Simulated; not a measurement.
# S8Cr5K, PBE: a self-consistent calculation at fixed positions

Program: an electronic-structure code (development build), plane waves with its own PAW datasets. The cell is strained, with displaced atoms. It was generated, and needn't be a real material.

## Input

Lengths are in Å, energies in eV and positions fractional. Keys for the starting density, mixing and convergence are left out.

```yaml
crystal:
  lattice:
    - [0.096157, 3.480999, -0.048774]
    - [9.102145, -1.492254, 0.070936]
    - [2.24471, 0.179591, -8.238176]
  atoms:
    - { symbol: S, position: [0.096414, 0.16744, 0.18028] }
    - { symbol: S, position: [0.891592, 0.809708, 0.806309] }
    - { symbol: S, position: [0.215026, 0.47045, 0.870454] }
    - { symbol: S, position: [0.756835, 0.562849, 0.172625] }
    - { symbol: Cr, position: [0.904181, 0.007339, 0.962046] }
    - { symbol: Cr, position: [0.325356, 0.693139, 0.97983] }
    - { symbol: Cr, position: [0.697489, 0.303675, 0.034706] }
    - { symbol: Cr, position: [0.324671, 0.552633, 0.329223] }
    - { symbol: Cr, position: [0.690663, 0.414542, 0.672866] }
    - { symbol: S, position: [0.6005, 0.133479, 0.813041] }
    - { symbol: S, position: [0.369751, 0.81662, 0.156964] }
    - { symbol: S, position: [0.105182, 0.324544, 0.503016] }
    - { symbol: S, position: [0.799189, 0.64504, 0.482009] }
    - { symbol: K, position: [0.496427, 0.012357, 0.500757] }
kpoints:
  mp_grid: { grid: [5, 2, 3], shift: [0.5, 0.5, 0.0] }
magnetization:
  spin_polarized: false
scf:
  occupations: { method: fermi_dirac }
  lower_state_search: "off"
hamiltonian:
  pseudopotentials: { kind: paw }
  xc: pbe
basis:
  ecutwfc: 420
```

## Result

- Free energy: -25646.6388 eV per cell, -1831.9028 eV per atom (its zero depends on the PAW datasets)
- Energy extrapolated to zero smearing: -25646.3174 eV per cell
- Valence electrons: 127
- k-points at the start of the run: 15
- Spin: not polarised

Electrons near each atom are the smooth valence density's integral over a sphere (radii in Å: S 1.32, Cr 1.40, K 1.40). The spheres may overlap, only waves up to 11 Å⁻¹ are summed, and the values aren't ionic charges.

| Atom | Electrons |
|---|---|
| S 1 | 5.37 |
| S 2 | 5.34 |
| S 3 | 5.39 |
| S 4 | 5.77 |
| Cr 5 | 13.58 |
| Cr 6 | 13.75 |
| Cr 7 | 13.34 |
| Cr 8 | 14.07 |
| Cr 9 | 13.26 |
| S 10 | 5.62 |
| S 11 | 5.44 |
| S 12 | 5.35 |
| S 13 | 5.33 |
| K 14 | 7.83 |

Long-wave Fourier components of the smooth valence density, as its integral over the cell times exp(-iG·r), in electrons:

| h k l | d, Å | Re | Im |
|---|---|---|---|
| 0 1 0 | 8.834 | -17.1 | -2.01 |
| 0 0 1 | 8.247 | 22.7 | 1.34 |
| 0 1 1 | 6.989 | 18.4 | 8.92 |
| 0 1 -1 | 5.379 | 3.74 | -2.96 |
| 0 2 0 | 4.417 | 9.55 | -3.31 |
| 0 2 1 | 4.391 | -31.4 | -0.17 |
| 0 1 2 | 4.169 | 0.47 | 2.79 |
| 0 0 2 | 4.123 | 20.1 | 3.47 |
| 0 2 -1 | 3.534 | -0.29 | -3.13 |
| 0 2 2 | 3.495 | 8.55 | 9.53 |
| 1 0 0 | 3.440 | -8.75 | 7.49 |
| 0 1 -2 | 3.416 | 24.7 | -3.23 |
| 1 -1 0 | 3.382 | -9.51 | 7.82 |
| 1 0 1 | 3.268 | -9.15 | 6.24 |

This state isn't known to be the ground state.
